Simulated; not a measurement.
# CoSe3SnCu2, PBE: a self-consistent calculation at fixed positions

Program: an electronic-structure code (development build), plane waves with its own PAW datasets. The cell is a crystal's, with a point defect. It was generated, and needn't be a real material.

## Input

Lengths are in Å, energies in eV and positions fractional. Keys for the starting density, mixing and convergence are left out.

```yaml
crystal:
  lattice:
    - [0.011737, 5.687577, 0.016055]
    - [5.677428, 0.011737, 0.011472]
    - [2.833131, 2.833631, -5.631759]
  atoms:
    - { symbol: Co, position: [0.005483, 0.984675, 0.000264] }
    - { symbol: Se, position: [0.377076, 0.361774, 0.743457] }
    - { symbol: Se, position: [0.878333, 0.894218, 0.746196] }
    - { symbol: Se, position: [0.127806, 0.633907, 0.233112] }
    - { symbol: Sn, position: [0.478238, 0.485167, 0.024923] }
    - { symbol: Cu, position: [0.76738, 0.265991, 0.499493] }
    - { symbol: Cu, position: [0.262495, 0.744551, 0.500946] }
kpoints:
  mp_grid: { grid: [4, 4, 3], shift: [0.5, 0.5, 0.0] }
magnetization:
  spin_polarized: false
scf:
  occupations: { method: fermi_dirac }
  lower_state_search: "off"
hamiltonian:
  pseudopotentials: { kind: paw }
  xc: pbe
basis:
  ecutwfc: 420
```

## Result

- Free energy: -40806.0643 eV per cell, -5829.4378 eV per atom (its zero depends on the PAW datasets)
- Energy extrapolated to zero smearing: -40805.9154 eV per cell
- Valence electrons: 117
- k-points at the start of the run: 24
- Spin: not polarised

Electrons near each atom are the smooth valence density's integral over a sphere (radii in Å: Co 1.39, Se 1.40, Sn 1.40, Cu 1.40). The spheres may overlap, only waves up to 11 Å⁻¹ are summed, and the values aren't ionic charges.

| Atom | Electrons |
|---|---|
| Co 1 | 16.37 |
| Se 2 | 15.10 |
| Se 3 | 15.07 |
| Se 4 | 15.29 |
| Sn 5 | 12.32 |
| Cu 6 | 18.41 |
| Cu 7 | 18.22 |

Long-wave Fourier components of the smooth valence density, as its integral over the cell times exp(-iG·r), in electrons:

| h k l | d, Å | Re | Im |
|---|---|---|---|
| 0 0 1 | 5.645 | -7.37 | 12.5 |
| 1 0 0 | 5.091 | 14.2 | -12.1 |
| 0 1 0 | 5.080 | -5.63 | 8.69 |
| 1 0 1 | 5.068 | -5.03 | -10.5 |
| 0 1 1 | 5.064 | 17.4 | 14.4 |
| 1 1 1 | 4.026 | -20.5 | 6.22 |
| 1 -1 0 | 4.010 | 4.27 | -0.02 |
| 1 1 0 | 3.289 | 53.2 | 33.4 |
| 1 -1 -1 | 3.271 | 50.0 | -36.1 |
| 1 1 2 | 3.268 | 53.8 | -38.0 |
| 1 -1 1 | 3.267 | 49.1 | 29.4 |
| 1 0 -1 | 3.147 | 13.1 | 4.07 |
| 0 1 -1 | 3.143 | -3.78 | -8.91 |
| 0 1 2 | 3.131 | 9.91 | -1.59 |

This state isn't known to be the ground state.
